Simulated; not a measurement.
# S2NaCr, r2SCAN: a self-consistent calculation at fixed positions

Program: an electronic-structure code (development build), plane waves with its own PAW datasets. The cell is a crystal's, with a point defect. It was generated, and needn't be a real material.

## Input

Lengths are in Å, energies in eV and positions fractional. Keys for the starting density, mixing and convergence are left out.

```yaml
crystal:
  lattice:
    - [-0.00518, -1.736155, 2.89366]
    - [0.866614, -3.286278, -0.02788]
    - [6.945144, 0.104176, 0.051215]
  atoms:
    - { symbol: S, position: [0.988254, 0.992527, 0.007402], spin: 0.0 }
    - { symbol: Na, position: [0.502542, 0.999561, 0.500319], spin: 0.0 }
    - { symbol: S, position: [0.259691, 0.455032, 0.798766], spin: 0.0 }
    - { symbol: Cr, position: [0.763605, 0.517227, 0.220164], spin: 3.0 }
kpoints:
  mp_grid: { grid: [6, 6, 3], shift: [0.5, 0.0, 0.0] }
magnetization:
  spin_polarized: true
scf:
  occupations: { method: methfessel_paxton, width: 0.2004 }
hamiltonian:
  pseudopotentials: { kind: paw }
  xc: r2scan
basis:
  ecutwfc: 500
```

## Result

- Free energy: -6680.7103 eV per cell, -1670.1776 eV per atom (its zero depends on the PAW datasets)
- Energy extrapolated to zero smearing: -6680.7107 eV per cell
- Valence electrons: 35
- k-points at the start of the run: 54
- Spin: collinear
- Total spin moment of the cell: about 3.4 μB

Electrons near each atom are the smooth valence density's integral over a sphere (radii in Å: S 1.32, Na 1.40, Cr 1.40). The spheres may overlap, only waves up to 11 Å⁻¹ are summed, and the values aren't ionic charges. The spin moments are the program's own, from other spheres that don't overlap.

| Atom | Electrons | Spin moment, μB |
|---|---|---|
| S 1 | 5.52 | -0.25 |
| Na 2 | 8.51 | 0.06 |
| S 3 | 5.34 | -0.28 |
| Cr 4 | 13.25 | 3.29 |

Long-wave Fourier components of the smooth valence density, as the integral over the cell of the density times exp(-iG·r), in electrons:

| h k l | d, Å | Re | Im |
|---|---|---|---|
| 0 0 1 | 6.673 | 0.69 | -7.82 |
| 0 0 2 | 3.337 | -2.00 | -2.49 |
| 0 1 1 | 2.928 | -4.88 | 6.69 |
| 1 0 0 | 2.912 | -3.46 | 6.98 |
| 1 1 0 | 2.894 | -6.44 | -6.20 |
| 0 1 0 | 2.846 | -2.47 | 0.57 |
| 1 0 -1 | 2.820 | -2.19 | 2.19 |
| 1 1 1 | 2.803 | -2.54 | 0.20 |
| 0 1 2 | 2.541 | 17.8 | 1.49 |
| 1 0 1 | 2.539 | 18.0 | 0.11 |
| 1 1 -1 | 2.529 | 17.2 | -1.90 |
| 0 1 -1 | 2.390 | -7.62 | -6.12 |
| 1 0 -2 | 2.368 | -8.79 | -5.40 |
| 1 1 2 | 2.356 | -6.42 | 6.44 |

This state isn't known to be the ground state.
